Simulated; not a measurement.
# Li4In4O8, PBE: a self-consistent calculation at fixed positions

Program: an electronic-structure code (development build), plane waves with its own PAW datasets. The cell is a known structure type with other elements put in, then strained and with its atoms displaced. It was generated, and needn't be a real material.

## Input

Lengths are in Å, energies in eV and positions fractional. Keys for the starting density, mixing and convergence are left out.

```yaml
crystal:
  lattice:
    - [5.730437, 0.017224, -0.031576]
    - [0.018323, 6.106148, -0.05027]
    - [-0.039263, -0.058759, 7.192654]
  atoms:
    - { symbol: Li, position: [0.569044, 0.085922, 0.389858] }
    - { symbol: Li, position: [0.579855, 0.594709, 0.105991] }
    - { symbol: Li, position: [0.073556, 0.912442, 0.611837] }
    - { symbol: Li, position: [0.070409, 0.403218, 0.887521] }
    - { symbol: In, position: [0.064041, 0.417351, 0.37471] }
    - { symbol: In, position: [0.06204, 0.917185, 0.120648] }
    - { symbol: In, position: [0.568652, 0.580345, 0.626935] }
    - { symbol: In, position: [0.56504, 0.079731, 0.878113] }
    - { symbol: O, position: [0.184142, 0.582052, 0.124393] }
    - { symbol: O, position: [0.181565, 0.087849, 0.367473] }
    - { symbol: O, position: [0.686896, 0.41803, 0.87259] }
    - { symbol: O, position: [0.681925, 0.919154, 0.621345] }
    - { symbol: O, position: [0.69317, 0.417682, 0.369782] }
    - { symbol: O, position: [0.682735, 0.918393, 0.127282] }
    - { symbol: O, position: [0.18098, 0.582425, 0.62693] }
    - { symbol: O, position: [0.183996, 0.084609, 0.871276] }
kpoints:
  mp_grid: { grid: [3, 3, 3], shift: [0.0, 0.5, 0.5] }
magnetization:
  spin_polarized: false
scf:
  occupations: { method: fermi_dirac }
  lower_state_search: "off"
hamiltonian:
  pseudopotentials: { kind: paw }
  xc: pbe
basis:
  ecutwfc: 420
```

## Result

- Free energy: -27755.2446 eV per cell, -1734.7028 eV per atom (its zero depends on the PAW datasets)
- Energy extrapolated to zero smearing: -27755.2446 eV per cell
- Valence electrons: 112
- k-points at the start of the run: 14
- Spin: not polarised

Electrons near each atom are the smooth valence density's integral over a sphere (radii in Å: Li 1.40, In 1.40, O 0.95). The spheres may overlap, only waves up to 11 Å⁻¹ are summed, and the values aren't ionic charges.

| Atom | Electrons |
|---|---|
| Li 1 | 2.83 |
| Li 2 | 2.85 |
| Li 3 | 2.79 |
| Li 4 | 2.88 |
| In 5 | 11.52 |
| In 6 | 11.46 |
| In 7 | 11.43 |
| In 8 | 11.44 |
| O 9 | 5.57 |
| O 10 | 5.59 |
| O 11 | 5.58 |
| O 12 | 5.57 |
| O 13 | 5.57 |
| O 14 | 5.57 |
| O 15 | 5.56 |
| O 16 | 5.57 |

Long-wave Fourier components of the smooth valence density, as the integral over the cell of the density times exp(-iG·r), in electrons:

| h k l | d, Å | Re | Im |
|---|---|---|---|
| 0 0 1 | 7.192 | 0.60 | -0.02 |
| 0 1 0 | 6.106 | 0.03 | -0.27 |
| 1 0 0 | 5.730 | 0.72 | 0.70 |
| 0 1 -1 | 4.692 | 18.8 | 0.41 |
| 0 1 1 | 4.617 | 18.2 | 0.05 |
| 1 0 -1 | 4.505 | 7.89 | 19.7 |
| 1 0 1 | 4.458 | -8.16 | -20.0 |
| 1 1 0 | 4.191 | -0.98 | -0.66 |
| 1 -1 0 | 4.166 | -0.27 | 0.18 |
| 1 1 -1 | 3.651 | 3.51 | 7.72 |
| 1 -1 1 | 3.610 | -2.47 | -7.89 |
| 1 -1 -1 | 3.600 | -3.28 | -8.29 |
| 0 0 2 | 3.596 | 0.86 | 0.01 |
| 1 1 1 | 3.591 | 3.78 | 8.53 |

This state isn't known to be the ground state.
